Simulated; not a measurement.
# KNi2As2O8, a composed functional: a self-consistent calculation at fixed positions

Program: an electronic-structure code (development build), plane waves with its own PAW datasets. The cell is a known structure type with other elements put in, then strained and with its atoms displaced. It was generated, and needn't be a real material.

## Input

Lengths are in Å, energies in eV and positions fractional. Keys for the starting density, mixing and convergence are left out.

```yaml
crystal:
  lattice:
    - [2.290988, 4.180376, -0.033301]
    - [-2.544908, 4.326977, 0.031627]
    - [-2.56509, 1.489628, 8.086587]
  atoms:
    - { symbol: K, position: [0.50511, 0.004047, 0.501243] }
    - { symbol: Ni, position: [0.334133, 0.356793, 0.987558] }
    - { symbol: Ni, position: [0.678115, 0.658059, 0.010734] }
    - { symbol: As, position: [0.073127, 0.857218, 0.213764] }
    - { symbol: As, position: [0.923464, 0.128291, 0.795223] }
    - { symbol: O, position: [0.147309, 0.724454, 0.404229] }
    - { symbol: O, position: [0.837888, 0.304605, 0.582221] }
    - { symbol: O, position: [0.047799, 0.218564, 0.156171] }
    - { symbol: O, position: [0.721706, 0.909574, 0.154454] }
    - { symbol: O, position: [0.34824, 0.584371, 0.154685] }
    - { symbol: O, position: [0.945198, 0.791552, 0.850558] }
    - { symbol: O, position: [0.270708, 0.091301, 0.846044] }
    - { symbol: O, position: [0.652291, 0.406368, 0.837517] }
kpoints:
  mp_grid: { grid: [5, 5, 3], shift: [0.0, 0.0, 0.5] }
magnetization:
  spin_polarized: false
scf:
  occupations: { method: fermi_dirac, width: 0.0498 }
  lower_state_search: "off"
hamiltonian:
  pseudopotentials: { kind: paw }
  xc: { exchange: { slater: 0.57, rpbe: 0.43 }, correlation: pbe }
basis:
  ecutwfc: 420
```

## Result

- Free energy: -27102.3693 eV per cell, -2084.7976 eV per atom (its zero depends on the PAW datasets)
- Energy extrapolated to zero smearing: -27102.3187 eV per cell
- Valence electrons: 123
- k-points at the start of the run: 38
- Spin: not polarised

Electrons near each atom are the smooth valence density's integral over a sphere (radii in Å: K 1.40, Ni 1.38, As 1.40, O 0.95). The spheres may overlap, only waves up to 11 Å⁻¹ are summed, and the values aren't ionic charges.

| Atom | Electrons |
|---|---|
| K 1 | 7.81 |
| Ni 2 | 17.64 |
| Ni 3 | 17.65 |
| As 4 | 18.50 |
| As 5 | 18.61 |
| O 6 | 5.88 |
| O 7 | 5.62 |
| O 8 | 5.76 |
| O 9 | 5.82 |
| O 10 | 5.90 |
| O 11 | 5.93 |
| O 12 | 5.82 |
| O 13 | 6.03 |

Long-wave Fourier components of the smooth valence density, as its integral over the cell times exp(-iG·r), in electrons:

| h k l | d, Å | Re | Im |
|---|---|---|---|
| 0 0 1 | 8.052 | 42.5 | -0.38 |
| 0 1 1 | 4.260 | 8.62 | 1.15 |
| 1 1 0 | 4.185 | 10.4 | 2.52 |
| 0 1 0 | 4.031 | 3.35 | 1.21 |
| 0 0 2 | 4.026 | 9.35 | 1.69 |
| 1 0 0 | 4.020 | 8.01 | 1.40 |
| 1 1 1 | 4.005 | 5.02 | 1.91 |
| 1 0 -1 | 3.904 | 7.54 | 1.17 |
| 0 1 2 | 3.547 | -21.2 | 1.71 |
| 1 1 -1 | 3.477 | -17.5 | 1.13 |
| 1 0 1 | 3.352 | -19.0 | -0.60 |
| 1 1 2 | 3.188 | -37.1 | 2.04 |
| 0 1 -1 | 3.180 | -36.7 | 0.41 |
| 1 0 -2 | 3.159 | -36.6 | -0.41 |

This state isn't known to be the ground state.
